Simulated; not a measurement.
# C2NSH7, HSE06: a self-consistent calculation at fixed positions

Program: an electronic-structure code (development build), plane waves with its own PAW datasets. The system is an isolated atom, molecule or cluster in a periodic box.

## Input

Lengths are in Å, energies in eV and positions fractional. Keys for the starting density, mixing and convergence are left out.

```yaml
crystal:
  lattice:
    - [14.429312, 0.0, 0.0]
    - [0.0, 15.303027, 0.0]
    - [0.0, 0.0, 15.308762]
  atoms:
    - { symbol: C, position: [0.483013202, 0.564479949, 0.566431455] }
    - { symbol: C, position: [0.464572712, 0.481620643, 0.509679116] }
    - { symbol: "N", position: [0.540121313, 0.470997751, 0.442023766] }
    - { symbol: S, position: [0.508055233, 0.379844823, 0.384122065] }
    - { symbol: H, position: [0.557010161, 0.564477453, 0.584076521] }
    - { symbol: H, position: [0.476414202, 0.620155177, 0.524997677] }
    - { symbol: H, position: [0.444305453, 0.563731287, 0.620297469] }
    - { symbol: H, position: [0.465070745, 0.425662585, 0.555413847] }
    - { symbol: H, position: [0.402844956, 0.487378259, 0.478092163] }
    - { symbol: H, position: [0.597155044, 0.458976994, 0.47773654] }
    - { symbol: H, position: [0.418150331, 0.391637219, 0.379702531] }
kpoints:
  mp_grid: { grid: [1, 1, 1], shift: [0, 0, 0] }
magnetization:
  spin_polarized: false
scf:
  occupations: { method: fermi_dirac }
hamiltonian:
  pseudopotentials: { kind: paw }
  xc: hse06
basis:
  ecutwfc: 420
```

## Result

- Free energy: -1899.8787 eV per cell, -172.7162 eV per atom (its zero depends on the PAW datasets)
- Valence electrons: 26
- k-points at the start of the run: 1
- Spin: not polarised

Electrons near each atom are the smooth valence density's integral over a sphere (radii in Å: C 1.06, N 1.02, S 1.32, H 0.66). The spheres may overlap, only waves up to 11 Å⁻¹ are summed, and the values aren't ionic charges.

| Atom | Electrons |
|---|---|
| C 1 | 4.73 |
| C 2 | 4.68 |
| N 3 | 5.37 |
| S 4 | 5.84 |
| H 5 | 0.87 |
| H 6 | 0.91 |
| H 7 | 1.01 |
| H 8 | 0.88 |
| H 9 | 0.99 |
| H 10 | 0.99 |
| H 11 | 0.80 |

Long-wave Fourier components of the smooth valence density, as its integral over the cell times exp(-iG·r), in electrons:

| h k l | d, Å | Re | Im |
|---|---|---|---|
| 0 0 1 | 15.309 | -22.5 | -3.20 |
| 0 1 0 | 15.303 | -22.6 | -3.73 |
| 1 0 0 | 14.429 | -24.5 | -0.53 |
| 0 1 1 | 10.823 | 15.4 | 4.83 |
| 0 1 -1 | 10.823 | 24.1 | 0.49 |
| 1 0 1 | 10.500 | 21.9 | 3.48 |
| 1 0 -1 | 10.500 | 20.5 | -2.49 |
| 1 1 0 | 10.498 | 21.6 | 3.94 |
| 1 -1 0 | 10.498 | 21.0 | -3.04 |
| 1 1 1 | 8.658 | -15.4 | -4.89 |
| 1 1 -1 | 8.658 | -22.3 | -0.89 |
| 1 -1 1 | 8.658 | -23.2 | 0.02 |
| 1 -1 -1 | 8.658 | -13.6 | 4.08 |
| 0 0 2 | 7.654 | 14.1 | 4.06 |

This state isn't known to be the ground state.
